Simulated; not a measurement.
# O7As2Mg2, r2SCAN: a self-consistent calculation at fixed positions

Program: an electronic-structure code (development build), plane waves with its own PAW datasets. The cell is strained, with displaced atoms. It was generated, and needn't be a real material.

## Input

Lengths are in Å, energies in eV and positions fractional. Keys for the starting density, mixing and convergence are left out.

```yaml
crystal:
  lattice:
    - [3.308682, 4.243994, -0.025967]
    - [3.345333, -4.27236, 0.010969]
    - [1.164784, 0.015147, -4.594667]
  atoms:
    - { symbol: O, position: [0.391889, 0.0688, 0.295193] }
    - { symbol: O, position: [0.935994, 0.609888, 0.690984] }
    - { symbol: O, position: [0.605275, 0.914786, 0.708377] }
    - { symbol: O, position: [0.070121, 0.398977, 0.291482] }
    - { symbol: As, position: [0.230486, 0.223848, 0.111851] }
    - { symbol: As, position: [0.789311, 0.773823, 0.871999] }
    - { symbol: O, position: [0.377072, 0.394384, 0.749447] }
    - { symbol: O, position: [0.573753, 0.583889, 0.237814] }
    - { symbol: O, position: [0.006522, 0.987425, 0.001491] }
    - { symbol: Mg, position: [0.306829, 0.704531, 0.507612] }
    - { symbol: Mg, position: [0.693512, 0.280021, 0.493214] }
kpoints:
  mp_grid: { grid: [4, 4, 4], shift: [0.5, 0.0, 0.5] }
magnetization:
  spin_polarized: false
scf:
  occupations: { method: fermi_dirac, width: 0.117 }
  lower_state_search: "off"
hamiltonian:
  pseudopotentials: { kind: paw }
  xc: r2scan
basis:
  ecutwfc: 500
```

## Result

- Free energy: -17564.7732 eV per cell, -1596.7976 eV per atom (its zero depends on the PAW datasets)
- Energy extrapolated to zero smearing: -17564.7732 eV per cell
- Valence electrons: 92
- k-points at the start of the run: 32
- Spin: not polarised

Electrons near each atom are the smooth valence density's integral over a sphere (radii in Å: O 0.95, As 1.40, Mg 1.40). The spheres may overlap, only waves up to 11 Å⁻¹ are summed, and the values aren't ionic charges.

| Atom | Electrons |
|---|---|
| O 1 | 5.94 |
| O 2 | 5.96 |
| O 3 | 5.94 |
| O 4 | 5.86 |
| As 5 | 16.68 |
| As 6 | 16.92 |
| O 7 | 5.77 |
| O 8 | 5.70 |
| O 9 | 5.96 |
| Mg 10 | 9.64 |
| Mg 11 | 9.37 |

Long-wave Fourier components of the smooth valence density, as the integral over the cell of the density times exp(-iG·r), in electrons:

| h k l | d, Å | Re | Im |
|---|---|---|---|
| 0 1 0 | 5.166 | -2.82 | 0.41 |
| 1 0 0 | 5.114 | -3.43 | -2.19 |
| 0 0 1 | 4.592 | 0.53 | 0.70 |
| 1 -1 0 | 4.258 | 16.5 | -0.48 |
| 1 0 1 | 3.822 | -6.06 | 0.70 |
| 0 1 1 | 3.818 | -9.46 | 0.00 |
| 1 1 0 | 3.223 | -15.4 | 2.51 |
| 0 1 -1 | 3.143 | 28.5 | -0.72 |
| 1 -1 1 | 3.136 | 33.1 | -0.44 |
| 1 0 -1 | 3.118 | 27.8 | -2.53 |
| 1 -1 -1 | 3.109 | 34.1 | -2.76 |
| 1 1 1 | 3.013 | -34.0 | -2.57 |
| 1 -2 0 | 2.608 | 8.29 | -2.17 |
| 2 -1 0 | 2.588 | 9.59 | -3.15 |

This state isn't known to be the ground state.
